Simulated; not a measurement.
# F6TiHg, PBE with spin-orbit coupling: a self-consistent calculation at fixed positions

Program: an electronic-structure code (development build), plane waves with its own PAW datasets. The cell is a known structure type with other elements put in, then strained and with its atoms displaced. It was generated, and needn't be a real material.

## Input

Lengths are in Å, energies in eV and positions fractional. Keys for the starting density, mixing and convergence are left out.

```yaml
crystal:
  lattice:
    - [5.166755, 0.004653, 0.047911]
    - [-2.45937, 4.79746, 0.088055]
    - [-0.083917, -3.053003, 4.886127]
  atoms:
    - { symbol: F, position: [0.518389, 0.435163, 0.725262] }
    - { symbol: F, position: [0.394653, 0.549643, 0.296591] }
    - { symbol: Ti, position: [0.464121, 0.017308, 0.504388], spin: 1, spin_axis: [-0.01456, -0.52984, 0.84797] }
    - { symbol: F, position: [0.254129, 0.841423, 0.67044] }
    - { symbol: F, position: [0.787661, 0.173115, 0.229593] }
    - { symbol: F, position: [0.911691, 0.176848, 0.797158] }
    - { symbol: F, position: [0.175267, 0.878243, 0.228152] }
    - { symbol: Hg, position: [0.976735, 0.977099, 0.962181] }
kpoints:
  mp_grid: { grid: [4, 4, 4], shift: [0.0, 0.5, 0.5] }
magnetization:
  noncollinear: true
  spin_orbit: true
scf:
  occupations: { method: gaussian, width: 0.0291 }
hamiltonian:
  pseudopotentials: { kind: paw_fr }
  xc: pbe
basis:
  ecutwfc: 420
```

## Result

- Free energy: -21204.9848 eV per cell, -2650.6231 eV per atom (its zero depends on the PAW datasets)
- Energy extrapolated to zero smearing: -21204.9848 eV per cell
- Valence electrons: 74
- k-points at the start of the run: 64
- Spin: spinor wavefunctions, with every site's spin moment under 0.01 μB

Electrons near each atom are the smooth valence density's integral over a sphere (radii in Å: F 0.96, Ti 1.40, Hg 1.40). The spheres may overlap, only waves up to 11 Å⁻¹ are summed, and the values aren't ionic charges.

| Atom | Electrons |
|---|---|
| F 1 | 6.67 |
| F 2 | 6.64 |
| Ti 3 | 12.00 |
| F 4 | 6.76 |
| F 5 | 6.71 |
| F 6 | 6.77 |
| F 7 | 6.72 |
| Hg 8 | 18.89 |

Long-wave Fourier components of the smooth valence density, as its integral over the cell times exp(-iG·r), in electrons:

| h k l | d, Å | Re | Im |
|---|---|---|---|
| 0 0 1 | 4.956 | 4.25 | 3.19 |
| 0 1 -1 | 4.494 | 5.75 | -3.62 |
| 1 0 0 | 4.433 | 5.06 | -5.26 |
| 1 -1 0 | 4.327 | 3.77 | 0.49 |
| 0 1 0 | 4.129 | 25.2 | -0.94 |
| 1 0 -1 | 3.856 | 28.5 | 6.23 |
| 1 -1 1 | 3.818 | 24.7 | 11.1 |
| 1 0 1 | 2.937 | 20.8 | 9.74 |
| 1 -1 -1 | 2.891 | 15.1 | -1.44 |
| 0 1 -2 | 2.865 | 12.8 | 3.09 |
| 1 1 -1 | 2.751 | 11.5 | 3.10 |
| 1 -2 1 | 2.686 | 1.00 | 2.26 |
| 0 1 1 | 2.589 | 9.22 | 0.08 |
| 2 -1 0 | 2.583 | -1.99 | 7.56 |

This state isn't known to be the ground state.
